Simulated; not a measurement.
# Ga8Eu2, PBE: a self-consistent calculation at fixed positions

Program: an electronic-structure code (development build), plane waves with its own PAW datasets. The cell matches entry 1524757 of the Crystallography Open Database, at 1.008 times its volume per atom.

## Input

Lengths are in Å, energies in eV and positions fractional. Keys for the starting density, mixing and convergence are left out.

```yaml
crystal:
  lattice:
    - [-2.216195, 2.216195, 5.37502497]
    - [4.43238999, -4.43238999, 10.75004993]
    - [2.216195, 2.216195, -5.37502497]
  atoms:
    - { symbol: Ga, position: [0.75, 0.125, 0.5] }
    - { symbol: Ga, position: [0.75, 0.625, 0.5] }
    - { symbol: Ga, position: [0.25, 0.375, 0.5] }
    - { symbol: Ga, position: [0.25, 0.875, 0.5] }
    - { symbol: Ga, position: [0.38, 0.19, 0.0] }
    - { symbol: Ga, position: [0.38, 0.69, 0.0] }
    - { symbol: Ga, position: [0.62, 0.31, 0.0] }
    - { symbol: Ga, position: [0.62, 0.81, 0.0] }
    - { symbol: Eu, position: [0.0, 0.0, 0.0] }
    - { symbol: Eu, position: [0.0, 0.5, 0.0] }
kpoints:
  mp_grid: { grid: [5, 3, 6], shift: [0.0, 0.5, 0.5] }
magnetization:
  spin_polarized: true
scf:
  occupations: { method: fermi_dirac }
hamiltonian:
  pseudopotentials: { kind: paw }
  xc: pbe
basis:
  ecutwfc: 420
```

## Result

- Free energy: -47801.6347 eV per cell, -4780.1635 eV per atom (its zero depends on the PAW datasets)
- Energy extrapolated to zero smearing: -47801.5539 eV per cell
- Valence electrons: 138
- k-points at the start of the run: 45
- Spin: collinear
- Total spin moment of the cell: about 13.8 μB

Electrons near each atom are the smooth valence density's integral over a sphere (radii in Å: Ga 1.40, Eu 1.40). The spheres may overlap, only waves up to 11 Å⁻¹ are summed, and the values aren't ionic charges. The spin moments are the program's own, from other spheres that don't overlap.

| Atom | Electrons | Spin moment, μB |
|---|---|---|
| Ga 1 | 12.08 | -0.01 |
| Ga 2 | 12.08 | -0.01 |
| Ga 3 | 12.08 | -0.01 |
| Ga 4 | 12.08 | -0.01 |
| Ga 5 | 12.13 | -0.01 |
| Ga 6 | 12.13 | -0.01 |
| Ga 7 | 12.13 | -0.01 |
| Ga 8 | 12.13 | -0.01 |
| Eu 9 | 14.74 | 6.80 |
| Eu 10 | 14.74 | 6.80 |

Long-wave Fourier components of the smooth valence density, as its integral over the cell times exp(-iG·r), in electrons:

| h k l | d, Å | Re | Im |
|---|---|---|---|
| 1 2 -1 | 5.375 | -15.1 | 0.00 |
| 0 2 -1 | 4.098 | -6.44 | 0.00 |
| 1 0 0 | 4.098 | -6.44 | 0.00 |
| 1 0 -1 | 4.098 | -6.45 | 0.00 |
| 0 2 0 | 4.098 | -6.45 | 0.00 |
| 0 0 1 | 3.134 | 20.0 | 0.00 |
| 1 -2 0 | 3.134 | 20.0 | 0.00 |
| 2 2 -2 | 2.787 | 40.4 | 0.00 |
| 1 4 -2 | 2.787 | 40.4 | 0.00 |
| 2 2 -1 | 2.787 | 40.4 | 0.00 |
| 1 4 -1 | 2.787 | 40.4 | 0.00 |
| 1 2 -2 | 2.708 | 54.0 | 0.00 |
| 2 0 -1 | 2.708 | 54.0 | 0.00 |
| 0 4 -1 | 2.708 | 54.0 | 0.00 |

This state isn't known to be the ground state.
